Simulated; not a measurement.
# K2ScF6Li, PBE: a self-consistent calculation at fixed positions

Program: an electronic-structure code (development build), plane waves with its own PAW datasets. The cell is a known structure type with other elements put in, at an estimated volume. It was generated, and needn't be a real material.

## Input

Lengths are in Å, energies in eV and positions fractional. Keys for the starting density, mixing and convergence are left out.

```yaml
crystal:
  lattice:
    - [0.0, 4.197321, 4.197321]
    - [4.197321, 0.0, 4.197321]
    - [4.197321, 4.197321, 0.0]
  atoms:
    - { symbol: K, position: [0.25, 0.25, 0.25], spin: 0.1 }
    - { symbol: K, position: [0.75, 0.75, 0.75], spin: 0.1 }
    - { symbol: Sc, position: [0.0, 0.0, 0.0], spin: 0.1 }
    - { symbol: F, position: [0.7658, 0.2342, 0.2342], spin: 0.1 }
    - { symbol: F, position: [0.2342, 0.7658, 0.2342], spin: 0.1 }
    - { symbol: F, position: [0.2342, 0.7658, 0.7658], spin: 0.1 }
    - { symbol: F, position: [0.7658, 0.2342, 0.7658], spin: 0.1 }
    - { symbol: F, position: [0.2342, 0.2342, 0.7658], spin: 0.1 }
    - { symbol: F, position: [0.7658, 0.7658, 0.2342], spin: 0.1 }
    - { symbol: Li, position: [0.5, 0.5, 0.5], spin: 0.1 }
kpoints:
  mp_grid: { grid: [4, 4, 4], shift: [0.0, 0.0, 0.0] }
magnetization:
  spin_polarized: true
scf:
  occupations: { method: fermi_dirac, width: 0.0813 }
hamiltonian:
  pseudopotentials: { kind: paw }
  xc: pbe
basis:
  ecutwfc: 420
total_charge: 1.0
```

## Result

- Free energy: -10283.8934 eV per cell, -1028.3893 eV per atom (its zero depends on the PAW datasets)
- Energy extrapolated to zero smearing: -10283.8112 eV per cell
- Valence electrons: 73
- k-points at the start of the run: 8
- Spin: collinear
- Total spin moment of the cell: about 0.9 μB

Electrons near each atom are the smooth valence density's integral over a sphere (radii in Å: K 1.40, Sc 1.40, F 0.96, Li 1.40). The spheres may overlap, only waves up to 11 Å⁻¹ are summed, and the values aren't ionic charges. The spin moments are the program's own, from other spheres that don't overlap.

| Atom | Electrons | Spin moment, μB |
|---|---|---|
| K 1 | 7.79 | 0.00 |
| K 2 | 7.79 | 0.00 |
| Sc 3 | 10.56 | -0.01 |
| F 4 | 6.65 | 0.15 |
| F 5 | 6.65 | 0.15 |
| F 6 | 6.65 | 0.15 |
| F 7 | 6.65 | 0.15 |
| F 8 | 6.65 | 0.15 |
| F 9 | 6.65 | 0.15 |
| Li 10 | 2.58 | 0.00 |

Long-wave Fourier components of the smooth valence density, as its integral over the cell times exp(-iG·r), in electrons:

| h k l | d, Å | Re | Im |
|---|---|---|---|
| 0 0 1 | 4.847 | 9.93 | 0.00 |
| 0 1 0 | 4.847 | 9.93 | 0.00 |
| 1 0 0 | 4.847 | 9.93 | 0.00 |
| 1 1 1 | 4.847 | 9.93 | 0.00 |
| 0 1 1 | 4.197 | 9.82 | 0.00 |
| 1 0 1 | 4.197 | 9.82 | 0.00 |
| 1 1 0 | 4.197 | 9.82 | 0.00 |
| 0 1 -1 | 2.968 | 7.59 | 0.00 |
| 1 0 -1 | 2.968 | 7.59 | 0.00 |
| 1 1 2 | 2.968 | 7.59 | 0.00 |
| 1 -1 0 | 2.968 | 7.59 | 0.00 |
| 1 2 1 | 2.968 | 7.59 | 0.00 |
| 2 1 1 | 2.968 | 7.59 | 0.00 |
| 0 1 2 | 2.531 | 2.79 | 0.00 |

This state isn't known to be the ground state.
